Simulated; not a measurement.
# Se8Nb4Na4, a composed functional: a self-consistent calculation at fixed positions

Program: an electronic-structure code (development build), plane waves with its own PAW datasets. The cell is a stack of two films. It was generated, and needn't be a real material.

## Input

Lengths are in Å, energies in eV and positions fractional. Keys for the starting density, mixing and convergence are left out.

```yaml
crystal:
  lattice:
    - [3.445005, 0.000447, 0.006127]
    - [1.722887, 2.96862, 0.004878]
    - [0.054844, 0.01875, 30.904198]
  atoms:
    - { symbol: Se, position: [0.619248, 0.293112, 0.17356] }
    - { symbol: Se, position: [0.013665, 0.63281, 0.416294] }
    - { symbol: Se, position: [0.574995, 0.391654, 0.273855] }
    - { symbol: Se, position: [0.930349, 0.689586, 0.017487] }
    - { symbol: Nb, position: [0.312775, 0.00123, 0.220862] }
    - { symbol: Nb, position: [0.245006, 0.033862, 0.45407] }
    - { symbol: Na, position: [0.295108, 0.005873, 0.096845] }
    - { symbol: Na, position: [0.280761, 0.022749, 0.336892] }
    - { symbol: Se, position: [0.508732, 0.000794, 0.525811] }
    - { symbol: Se, position: [0.829942, 0.29906, 0.771815] }
    - { symbol: Se, position: [0.498184, 0.979967, 0.632085] }
    - { symbol: Se, position: [0.803389, 0.428463, 0.872712] }
    - { symbol: Nb, position: [0.205221, 0.610082, 0.581481] }
    - { symbol: Nb, position: [0.221677, 0.628151, 0.819118] }
    - { symbol: Na, position: [0.185809, 0.630169, 0.946556] }
    - { symbol: Na, position: [0.209906, 0.653765, 0.705355] }
kpoints:
  mp_grid: { grid: [6, 6, 1], shift: [0.0, 0.5, 0.5] }
magnetization:
  spin_polarized: false
scf:
  occupations: { method: fermi_dirac, width: 0.0337 }
  lower_state_search: "off"
hamiltonian:
  pseudopotentials: { kind: paw }
  xc: { exchange: { pbe: 0.49, rpbe: 0.51 }, correlation: pbesol }
basis:
  ecutwfc: 420
```

## Result

- Free energy: -68047.7915 eV per cell, -4252.9870 eV per atom (its zero depends on the PAW datasets)
- Energy extrapolated to zero smearing: -68047.7795 eV per cell
- Valence electrons: 216
- k-points at the start of the run: 18
- Spin: not polarised

Electrons near each atom are the smooth valence density's integral over a sphere (radii in Å: Se 1.40, Nb 1.40, Na 1.40). The spheres may overlap, only waves up to 11 Å⁻¹ are summed, and the values aren't ionic charges.

| Atom | Electrons |
|---|---|
| Se 1 | 15.46 |
| Se 2 | 15.89 |
| Se 3 | 15.36 |
| Se 4 | 14.84 |
| Nb 5 | 11.74 |
| Nb 6 | 12.08 |
| Na 7 | 8.25 |
| Na 8 | 8.37 |
| Se 9 | 15.39 |
| Se 10 | 15.51 |
| Se 11 | 15.35 |
| Se 12 | 15.31 |
| Nb 13 | 11.56 |
| Nb 14 | 11.73 |
| Na 15 | 8.47 |
| Na 16 | 8.34 |

Long-wave Fourier components of the smooth valence density, as the integral over the cell of the density times exp(-iG·r), in electrons:

| h k l | d, Å | Re | Im |
|---|---|---|---|
| 0 0 1 | 30.904 | -13.3 | 2.37 |
| 0 0 2 | 15.452 | -7.30 | 2.86 |
| 0 0 3 | 10.301 | -21.7 | 11.0 |
| 0 0 4 | 7.726 | 8.73 | -2.93 |
| 0 0 5 | 6.181 | 27.7 | -17.8 |
| 0 0 6 | 5.151 | -4.09 | 4.36 |
| 0 0 7 | 4.415 | 13.7 | -10.2 |
| 0 0 8 | 3.863 | -0.09 | -19.2 |
| 0 0 9 | 3.434 | 7.00 | 22.0 |
| 0 0 10 | 3.090 | 1.90 | -8.73 |
| 1 1 0 | 2.980 | -1.89 | 1.75 |
| 1 0 0 | 2.979 | -8.12 | -15.3 |
| 0 1 0 | 2.968 | -5.78 | 3.80 |
| 1 1 1 | 2.967 | 18.3 | -1.32 |

This state isn't known to be the ground state.
